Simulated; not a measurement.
# SeO2Gd2, a composed functional: a self-consistent calculation at fixed positions

Program: an electronic-structure code (development build), plane waves with its own PAW datasets. The cell is strained, with displaced atoms. It was generated, and needn't be a real material.

## Input

Lengths are in Å, energies in eV and positions fractional. Keys for the starting density, mixing and convergence are left out.

```yaml
crystal:
  lattice:
    - [3.818593, 0.004336, -0.007279]
    - [-1.905541, 3.312945, 0.016964]
    - [-0.012882, 0.027227, 6.756151]
  atoms:
    - { symbol: Se, position: [0.003665, 0.048913, 0.004321] }
    - { symbol: O, position: [0.321448, 0.658476, 0.638556] }
    - { symbol: O, position: [0.668923, 0.316104, 0.395666] }
    - { symbol: Gd, position: [0.295095, 0.639029, 0.301366], spin: 7.0 }
    - { symbol: Gd, position: [0.672906, 0.362155, 0.733685], spin: -7.0 }
kpoints:
  mp_grid: { grid: [3, 3, 2], shift: [0, 0, 0] }
magnetization:
  spin_polarized: true
scf:
  occupations: { method: fermi_dirac }
hamiltonian:
  pseudopotentials: { kind: paw }
  xc:
    exchange: pbe
    correlation: pbe
    exx: [{ coeff: 0.277, omega: 0.428 }, { coeff: 0.119 }]
basis:
  ecutwfc: 420
```

## Result

The hybrid ran on the mesh above. Its free energy and density were then corrected to a 5×5×3 mesh, by adding the change that a PBE run showed between the two meshes.

- Free energy: -25284.3355 eV per cell, -5056.8671 eV per atom (its zero depends on the PAW datasets)
- Valence electrons: 64
- k-points at the start of the run: 10
- Spin: collinear
- Total spin moment of the cell: about 0.0 μB

Electrons near each atom are the smooth valence density's integral over a sphere (radii in Å: Se 1.40, O 0.95, Gd 1.40). The spheres may overlap, only waves up to 11 Å⁻¹ are summed, and the values aren't ionic charges. The spin moments are the program's own, from other spheres that don't overlap.

| Atom | Electrons | Spin moment, μB |
|---|---|---|
| Se 1 | 15.33 | 0.00 |
| O 2 | 5.78 | 0.02 |
| O 3 | 5.78 | -0.02 |
| Gd 4 | 15.79 | 6.83 |
| Gd 5 | 15.81 | -6.85 |

Long-wave Fourier components of the smooth valence density, as its integral over the cell times exp(-iG·r), in electrons:

| h k l | d, Å | Re | Im |
|---|---|---|---|
| 0 0 1 | 6.756 | -0.06 | 1.24 |
| 0 0 2 | 3.378 | -8.09 | 3.80 |
| 0 1 0 | 3.315 | -8.12 | -3.88 |
| 1 0 0 | 3.312 | -1.30 | -1.25 |
| 1 -1 0 | 3.306 | -4.81 | 2.47 |
| 0 1 1 | 2.986 | 26.2 | -5.62 |
| 1 -1 -1 | 2.978 | 3.90 | 0.49 |
| 1 0 1 | 2.975 | 2.49 | -1.06 |
| 1 0 -1 | 2.973 | 28.3 | 3.95 |
| 0 1 -1 | 2.967 | 6.53 | -2.74 |
| 1 -1 1 | 2.961 | 28.9 | 2.88 |
| 0 1 2 | 2.376 | 19.4 | -5.08 |
| 1 -1 -2 | 2.371 | 14.6 | 6.13 |
| 1 0 2 | 2.366 | 14.1 | -0.88 |

This state isn't known to be the ground state.
